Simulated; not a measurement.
# PdLi2O2, PBE with spin-orbit coupling: a self-consistent calculation at fixed positions

Program: an electronic-structure code (development build), plane waves with its own PAW datasets. The cell is strained, with displaced atoms. It was generated, and needn't be a real material.

## Input

Lengths are in Å, energies in eV and positions fractional. Keys for the starting density, mixing and convergence are left out.

```yaml
crystal:
  lattice:
    - [0.004789, 2.944849, -0.007238]
    - [3.700216, 0.00602, -0.005142]
    - [1.858933, 1.486813, -4.628023]
  atoms:
    - { symbol: Pd, position: [0.985984, 0.984739, 0.018733], spin: 1, spin_axis: [0.35719, 0.28569, -0.88927] }
    - { symbol: Li, position: [0.269831, 0.264863, 0.464832] }
    - { symbol: Li, position: [0.731559, 0.724629, 0.530619] }
    - { symbol: O, position: [0.648879, 0.157029, 0.715779] }
    - { symbol: O, position: [0.350771, 0.840605, 0.294512] }
kpoints:
  mp_grid: { grid: [6, 5, 4], shift: [0.0, 0.0, 0.0] }
magnetization:
  noncollinear: true
  spin_orbit: true
scf:
  occupations: { method: fermi_dirac }
hamiltonian:
  pseudopotentials: { kind: paw_fr }
  xc: pbe
basis:
  ecutwfc: 420
```

## Result

- Free energy: -8520.4656 eV per cell, -1704.0931 eV per atom (its zero depends on the PAW datasets)
- Energy extrapolated to zero smearing: -8520.4655 eV per cell
- Valence electrons: 36
- k-points at the start of the run: 120
- Spin: spinor wavefunctions, with every site's spin moment under 0.01 μB

Electrons near each atom are the smooth valence density's integral over a sphere (radii in Å: Pd 1.40, Li 1.40, O 0.95). The spheres may overlap, only waves up to 11 Å⁻¹ are summed, and the values aren't ionic charges.

| Atom | Electrons |
|---|---|
| Pd 1 | 17.83 |
| Li 2 | 4.02 |
| Li 3 | 4.24 |
| O 4 | 5.73 |
| O 5 | 5.80 |

Long-wave Fourier components of the smooth valence density, as the integral over the cell of the density times exp(-iG·r), in electrons:

| h k l | d, Å | Re | Im |
|---|---|---|---|
| 0 0 1 | 4.622 | 7.43 | -1.69 |
| 0 1 1 | 3.438 | 18.9 | -0.46 |
| 0 1 0 | 3.432 | 17.3 | 1.23 |
| 1 0 1 | 2.810 | 5.28 | -0.17 |
| 1 0 0 | 2.802 | 5.49 | 0.97 |
| 0 1 2 | 2.371 | 3.47 | -0.86 |
| 0 1 -1 | 2.365 | 3.01 | 1.71 |
| 0 0 2 | 2.311 | 5.57 | -1.64 |
| 1 1 1 | 2.308 | 5.08 | 0.91 |
| 1 -1 0 | 2.300 | 5.05 | -0.15 |
| 1 0 2 | 2.134 | 15.1 | -1.60 |
| 1 0 -1 | 2.124 | 15.2 | 1.88 |
| 1 1 2 | 2.069 | 5.68 | -0.62 |
| 1 -1 1 | 2.061 | 6.67 | -0.98 |

This state isn't known to be the ground state.
